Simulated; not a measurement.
# YbBi3Au, r2SCAN: a self-consistent calculation at fixed positions

Program: an electronic-structure code (development build), plane waves with its own PAW datasets. The system is an isolated atom, molecule or cluster in a periodic box.

## Input

Lengths are in Å, energies in eV and positions fractional. Keys for the starting density, mixing and convergence are left out.

```yaml
crystal:
  lattice:
    - [10.61147, 0.0, 0.0]
    - [0.0, 10.61147, 0.0]
    - [0.0, 0.0, 10.61147]
  atoms:
    - { symbol: Yb, position: [0.5, 0.5, 0.5], spin: 1 }
    - { symbol: Bi, position: [0.653162074, 0.653162074, 0.653162074] }
    - { symbol: Bi, position: [0.346837926, 0.653162074, 0.346837926] }
    - { symbol: Bi, position: [0.346837926, 0.346837926, 0.653162074] }
    - { symbol: Au, position: [0.346837926, 0.653162074, 0.653162074] }
kpoints:
  mp_grid: { grid: [1, 1, 1], shift: [0.0, 0.0, 0.0] }
magnetization:
  spin_polarized: true
scf:
  occupations: { method: fermi_dirac }
hamiltonian:
  pseudopotentials: { kind: paw }
  xc: r2scan
basis:
  ecutwfc: 500
```

## Result

- Free energy: -64195.7101 eV per cell, -12839.1420 eV per atom (its zero depends on the PAW datasets)
- Energy extrapolated to zero smearing: -64195.6426 eV per cell
- Valence electrons: 88
- k-points at the start of the run: 1 (the crystal's symmetry wasn't imposed)
- Spin: collinear
- Total spin moment of the cell: about 3.9 μB

Electrons near each atom are the smooth valence density's integral over a sphere (radii in Å: Yb 1.40, Bi 1.40, Au 1.40). The spheres may overlap, only waves up to 11 Å⁻¹ are summed, and the values aren't ionic charges. The spin moments are the program's own, from other spheres that don't overlap.

| Atom | Electrons | Spin moment, μB |
|---|---|---|
| Yb 1 | 22.21 | 0.37 |
| Bi 2 | 12.78 | 0.62 |
| Bi 3 | 12.78 | -0.07 |
| Bi 4 | 12.78 | 0.62 |
| Au 5 | 17.69 | 0.11 |

Long-wave Fourier components of the smooth valence density, as its integral over the cell times exp(-iG·r), in electrons:

| h k l | d, Å | Re | Im |
|---|---|---|---|
| 0 0 1 | 10.611 | -57.6 | 26.6 |
| 0 1 0 | 10.611 | -57.6 | 26.7 |
| 1 0 0 | 10.611 | -57.6 | -26.7 |
| 0 1 1 | 7.503 | 38.1 | -29.2 |
| 0 1 -1 | 7.503 | 43.6 | -0.05 |
| 1 0 1 | 7.503 | 43.6 | 0.05 |
| 1 0 -1 | 7.503 | 38.1 | 29.2 |
| 1 1 0 | 7.503 | 43.7 | 0.00 |
| 1 -1 0 | 7.503 | 38.2 | 29.1 |
| 1 1 1 | 6.127 | -33.1 | -3.55 |
| 1 1 -1 | 6.127 | -33.1 | 3.55 |
| 1 -1 1 | 6.127 | -33.1 | 3.54 |
| 1 -1 -1 | 6.127 | -26.7 | -35.4 |
| 0 0 2 | 5.306 | 2.91 | -26.4 |

This state isn't known to be the ground state.
